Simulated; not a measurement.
# Zn2Mn4O8, PBE: a self-consistent calculation at fixed positions

Program: an electronic-structure code (development build), plane waves with its own PAW datasets. The cell is strained, with displaced atoms. It was generated, and needn't be a real material.

## Input

Lengths are in Å, energies in eV and positions fractional. Keys for the starting density, mixing and convergence are left out.

```yaml
crystal:
  lattice:
    - [0.089528, 5.42459, 0.009879]
    - [5.593577, 0.089528, 0.09185]
    - [2.767424, 2.749086, -4.371113]
  atoms:
    - { symbol: Zn, position: [0.022033, 0.002442, 0.991212], spin: 0.0 }
    - { symbol: Zn, position: [0.758607, 0.247668, 0.502774], spin: 0.0 }
    - { symbol: Mn, position: [0.848463, 0.625377, 0.748283], spin: 4.5 }
    - { symbol: Mn, position: [0.386967, 0.636541, 0.244011], spin: -4.5 }
    - { symbol: Mn, position: [0.394902, 0.625598, 0.733934], spin: 4.5 }
    - { symbol: Mn, position: [0.365137, 0.122916, 0.247952], spin: -4.5 }
    - { symbol: O, position: [0.609003, 0.375082, 0.227114], spin: 0.0 }
    - { symbol: O, position: [0.142038, 0.405383, 0.732192], spin: 0.0 }
    - { symbol: O, position: [0.167891, 0.376201, 0.222097], spin: 0.0 }
    - { symbol: O, position: [0.127184, 0.856254, 0.749063], spin: 0.0 }
    - { symbol: O, position: [0.112212, 0.865834, 0.283448], spin: 0.0 }
    - { symbol: O, position: [0.616042, 0.38289, 0.774213], spin: 0.0 }
    - { symbol: O, position: [0.599029, 0.859703, 0.276497], spin: 0.0 }
    - { symbol: O, position: [0.620199, 0.854579, 0.764964], spin: 0.0 }
kpoints:
  mp_grid: { grid: [4, 4, 4], shift: [0.0, 0.0, 0.5] }
magnetization:
  spin_polarized: true
scf:
  occupations: { method: fermi_dirac, width: 0.0234 }
hamiltonian:
  pseudopotentials: { kind: paw }
  xc: pbe
basis:
  ecutwfc: 420
```

## Result

- Free energy: -26773.2213 eV per cell, -1912.3729 eV per atom (its zero depends on the PAW datasets)
- Energy extrapolated to zero smearing: -26773.2212 eV per cell
- Valence electrons: 132
- k-points at the start of the run: 32
- Spin: collinear
- Total spin moment of the cell: about 0.0 μB

Electrons near each atom are the smooth valence density's integral over a sphere (radii in Å: Zn 1.40, Mn 1.40, O 0.95). The spheres may overlap, only waves up to 11 Å⁻¹ are summed, and the values aren't ionic charges. The spin moments are the program's own, from other spheres that don't overlap.

| Atom | Electrons | Spin moment, μB |
|---|---|---|
| Zn 1 | 12.42 | 0.00 |
| Zn 2 | 12.08 | 0.00 |
| Mn 3 | 15.92 | -2.73 |
| Mn 4 | 15.46 | 2.92 |
| Mn 5 | 15.86 | 2.76 |
| Mn 6 | 15.89 | -2.76 |
| O 7 | 5.79 | -0.05 |
| O 8 | 5.77 | 0.08 |
| O 9 | 5.84 | 0.00 |
| O 10 | 5.78 | -0.04 |
| O 11 | 5.83 | -0.05 |
| O 12 | 5.90 | -0.04 |
| O 13 | 5.81 | 0.07 |
| O 14 | 5.85 | 0.01 |

Long-wave Fourier components of the smooth valence density, as the integral over the cell of the density times exp(-iG·r), in electrons:

| h k l | d, Å | Re | Im |
|---|---|---|---|
| 0 1 0 | 4.796 | -9.19 | 10.8 |
| 0 1 1 | 4.655 | -9.82 | -12.3 |
| 1 0 0 | 4.628 | -12.4 | -8.78 |
| 1 0 1 | 4.616 | -12.6 | 6.90 |
| 0 0 1 | 4.420 | -0.37 | 0.87 |
| 1 1 1 | 3.956 | 0.51 | -0.05 |
| 1 -1 0 | 3.830 | 5.48 | -0.55 |
| 1 1 0 | 2.986 | 17.1 | -4.68 |
| 1 -1 1 | 2.925 | 16.6 | -1.34 |
| 1 1 2 | 2.911 | 16.9 | 1.83 |
| 1 -1 -1 | 2.865 | 16.6 | -3.92 |
| 0 2 1 | 2.795 | 16.5 | 3.45 |
| 2 0 1 | 2.711 | 16.7 | -5.57 |
| 0 1 -1 | 2.643 | 20.3 | 19.6 |

This state isn't known to be the ground state.
